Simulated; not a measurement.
# Cs2Pr2Zn2Te6, r2SCAN: a self-consistent calculation at fixed positions

Program: an electronic-structure code (development build), plane waves with its own PAW datasets. The cell is a slab in vacuum. It was generated, and needn't be a real material.

## Input

Lengths are in Å, energies in eV and positions fractional. Keys for the starting density, mixing and convergence are left out.

```yaml
crystal:
  lattice:
    - [20.923444, 0.0, 0.0]
    - [-0.030166, 4.492683, 0.0]
    - [0.0, 0.0, 13.241092]
  atoms:
    - { symbol: Cs, position: [0.835748, 0.607638, 0.101724] }
    - { symbol: Cs, position: [0.327986, 0.61954, 0.087843] }
    - { symbol: Pr, position: [0.082836, 0.130281, 0.088461] }
    - { symbol: Pr, position: [0.583102, 0.620728, 0.094537] }
    - { symbol: Zn, position: [0.02026, 0.593748, 0.309605] }
    - { symbol: Zn, position: [0.470457, 0.105647, 0.250332] }
    - { symbol: Te, position: [0.143521, 0.602586, 0.23106] }
    - { symbol: Te, position: [0.480428, 0.122493, 0.048827] }
    - { symbol: Te, position: [0.35019, 0.112559, 0.320924] }
    - { symbol: Te, position: [0.686519, 0.106755, 0.139519] }
    - { symbol: Te, position: [0.958053, 0.114413, 0.232081] }
    - { symbol: Te, position: [0.536727, 0.611673, 0.320406] }
kpoints:
  mp_grid: { grid: [1, 4, 1], shift: [0.0, 0.0, 0.0] }
magnetization:
  spin_polarized: false
scf:
  occupations: { method: fermi_dirac }
  lower_state_search: standard
hamiltonian:
  pseudopotentials: { kind: paw }
  xc: r2scan
basis:
  ecutwfc: 500
```

## Result

- Free energy: -73894.3309 eV per cell, -6157.8609 eV per atom (its zero depends on the PAW datasets)
- Energy extrapolated to zero smearing: -73893.9025 eV per cell
- Valence electrons: 164
- k-points at the start of the run: 3
- Spin: not polarised

Electrons near each atom are the smooth valence density's integral over a sphere (radii in Å: Cs 1.40, Pr 1.40, Zn 1.40, Te 1.40). The spheres may overlap, only waves up to 11 Å⁻¹ are summed, and the values aren't ionic charges.

| Atom | Electrons |
|---|---|
| Cs 1 | 6.68 |
| Cs 2 | 6.68 |
| Pr 3 | 10.36 |
| Pr 4 | 10.29 |
| Zn 5 | 10.94 |
| Zn 6 | 11.10 |
| Te 7 | 14.10 |
| Te 8 | 14.19 |
| Te 9 | 13.99 |
| Te 10 | 14.13 |
| Te 11 | 14.13 |
| Te 12 | 14.06 |

Long-wave Fourier components of the smooth valence density, as the integral over the cell of the density times exp(-iG·r), in electrons:

| h k l | d, Å | Re | Im |
|---|---|---|---|
| 1 0 0 | 20.923 | -21.2 | -8.70 |
| 0 0 1 | 13.241 | 44.6 | -121 |
| 1 0 1 | 11.189 | -17.8 | 17.4 |
| 1 0 -1 | 11.189 | -0.51 | 3.02 |
| 2 0 0 | 10.461 | 48.4 | -12.2 |
| 2 0 1 | 8.209 | -5.58 | -48.2 |
| 2 0 -1 | 8.209 | 12.8 | 23.8 |
| 3 0 0 | 6.974 | 0.78 | -10.8 |
| 0 0 2 | 6.620 | -42.0 | -31.3 |
| 1 0 2 | 6.312 | 2.26 | 8.48 |
| 1 0 -2 | 6.312 | -33.0 | 11.9 |
| 3 0 1 | 6.171 | -14.8 | -13.1 |
| 3 0 -1 | 6.171 | -2.90 | -2.38 |
| 2 0 2 | 5.594 | -35.0 | 11.6 |

This state isn't known to be the ground state. Spin polarisation was switched off, and a magnetic state may lie much lower.
